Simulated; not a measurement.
# Si2Tl6, r2SCAN: a self-consistent calculation at fixed positions

Program: an electronic-structure code (development build), plane waves with its own PAW datasets. The cell is a known structure type with other elements put in, at an estimated volume. It was generated, and needn't be a real material.

## Input

Lengths are in Å, energies in eV and positions fractional. Keys for the starting density, mixing and convergence are left out.

```yaml
crystal:
  lattice:
    - [3.760531, 0.0, 0.0]
    - [1.880266, -6.05914, 0.0]
    - [0.0, 0.0, -9.444269]
  atoms:
    - { symbol: Si, position: [0.744, 0.512, 0.75] }
    - { symbol: Si, position: [0.256, 0.488, 0.25] }
    - { symbol: Tl, position: [0.4262, 0.1476, 0.75] }
    - { symbol: Tl, position: [0.5738, 0.8524, 0.25] }
    - { symbol: Tl, position: [0.1345, 0.731, 0.938] }
    - { symbol: Tl, position: [0.8655, 0.269, 0.438] }
    - { symbol: Tl, position: [0.8655, 0.269, 0.062] }
    - { symbol: Tl, position: [0.1345, 0.731, 0.562] }
kpoints:
  mp_grid: { grid: [5, 3, 2], shift: [0.5, 0.0, 0.5] }
magnetization:
  spin_polarized: false
scf:
  occupations: { method: fermi_dirac }
  lower_state_search: "off"
hamiltonian:
  pseudopotentials: { kind: paw }
  xc: r2scan
basis:
  ecutwfc: 500
```

## Result

- Free energy: -70027.0439 eV per cell, -8753.3805 eV per atom (its zero depends on the PAW datasets)
- Energy extrapolated to zero smearing: -70026.9513 eV per cell
- Valence electrons: 86
- k-points at the start of the run: 8
- Spin: not polarised

Electrons near each atom are the smooth valence density's integral over a sphere (radii in Å: Si 1.40, Tl 1.40). The spheres may overlap, only waves up to 11 Å⁻¹ are summed, and the values aren't ionic charges.

| Atom | Electrons |
|---|---|
| Si 1 | 3.03 |
| Si 2 | 3.03 |
| Tl 3 | 11.26 |
| Tl 4 | 11.26 |
| Tl 5 | 11.27 |
| Tl 6 | 11.27 |
| Tl 7 | 11.27 |
| Tl 8 | 11.27 |

Long-wave Fourier components of the smooth valence density, as its integral over the cell times exp(-iG·r), in electrons:

| h k l | d, Å | Re | Im |
|---|---|---|---|
| 0 1 0 | 6.059 | 2.04 | 0.00 |
| 0 1 1 | 5.100 | 0.53 | 0.00 |
| 0 1 -1 | 5.100 | -0.53 | 0.00 |
| 0 0 2 | 4.722 | 3.52 | 0.00 |
| 0 1 2 | 3.725 | -9.51 | 0.00 |
| 0 1 -2 | 3.725 | -9.51 | 0.00 |
| 1 0 0 | 3.592 | 7.00 | 0.00 |
| 1 1 0 | 3.592 | 6.99 | 0.00 |
| 1 0 1 | 3.357 | 12.9 | 0.00 |
| 1 0 -1 | 3.357 | -12.9 | 0.00 |
| 1 1 1 | 3.357 | -12.8 | 0.00 |
| 1 1 -1 | 3.357 | 12.8 | 0.00 |
| 0 2 0 | 3.030 | -29.0 | 0.00 |
| 0 2 1 | 2.885 | 15.4 | 0.00 |

This state isn't known to be the ground state.
